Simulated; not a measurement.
# YPb3, PBE0 with spin-orbit coupling: a self-consistent calculation at fixed positions

Program: an electronic-structure code (development build), plane waves with its own PAW datasets. The cell is strained, with displaced atoms. It was generated, and needn't be a real material.

## Input

Lengths are in Å, energies in eV and positions fractional. Keys for the starting density, mixing and convergence are left out.

```yaml
crystal:
  lattice:
    - [4.84202, 0.002337, -0.003713]
    - [0.002337, 4.835005, 0.006513]
    - [-0.003713, 0.006513, 4.841409]
  atoms:
    - { symbol: "Y", position: [0.006722, 0.0148, 0.019359] }
    - { symbol: Pb, position: [0.015563, 0.465664, 0.491459] }
    - { symbol: Pb, position: [0.499, 0.036253, 0.516264] }
    - { symbol: Pb, position: [0.475548, 0.507898, 0.034452] }
kpoints:
  mp_grid: { grid: [2, 2, 2], shift: [0, 0, 0] }
magnetization:
  noncollinear: true
  spin_orbit: true
scf:
  occupations: { method: gaussian, width: 0.0149 }
hamiltonian:
  pseudopotentials: { kind: paw_fr }
  xc: pbe0
basis:
  ecutwfc: 420
```

## Result

The hybrid ran on the mesh above. Its free energy and density were then corrected to a 4×4×4 mesh, by adding the change that a PBE run showed between the two meshes.

- Free energy: -39604.1908 eV per cell, -9901.0477 eV per atom (its zero depends on the PAW datasets)
- Valence electrons: 53
- k-points at the start of the run: 8
- Spin: spinor wavefunctions, with every site's spin moment under 0.01 μB

Electrons near each atom are the smooth valence density's integral over a sphere (radii in Å: Y 1.40, Pb 1.40). The spheres may overlap, only waves up to 11 Å⁻¹ are summed, and the values aren't ionic charges.

| Atom | Electrons |
|---|---|
| Y 1 | 8.73 |
| Pb 2 | 12.13 |
| Pb 3 | 12.12 |
| Pb 4 | 12.11 |

Long-wave Fourier components of the smooth valence density, as its integral over the cell times exp(-iG·r), in electrons:

| h k l | d, Å | Re | Im |
|---|---|---|---|
| 1 0 0 | 4.842 | -2.88 | -3.09 |
| 0 0 1 | 4.841 | -3.17 | -2.73 |
| 0 1 0 | 4.835 | -2.98 | -4.91 |
| 1 0 -1 | 3.426 | -2.08 | -0.41 |
| 0 1 1 | 3.426 | -2.36 | 5.96 |
| 1 1 0 | 3.423 | -2.51 | 0.91 |
| 1 0 1 | 3.421 | -2.77 | -0.90 |
| 1 -1 0 | 3.420 | -2.22 | 2.67 |
| 0 1 -1 | 3.417 | -2.59 | 1.18 |
| 1 -1 -1 | 2.797 | 24.0 | 3.45 |
| 1 1 1 | 2.796 | 24.8 | -3.02 |
| 1 1 -1 | 2.794 | 25.1 | 1.73 |
| 1 -1 1 | 2.789 | 25.1 | -1.29 |
| 2 0 0 | 2.421 | 20.8 | 0.32 |

This state isn't known to be the ground state.
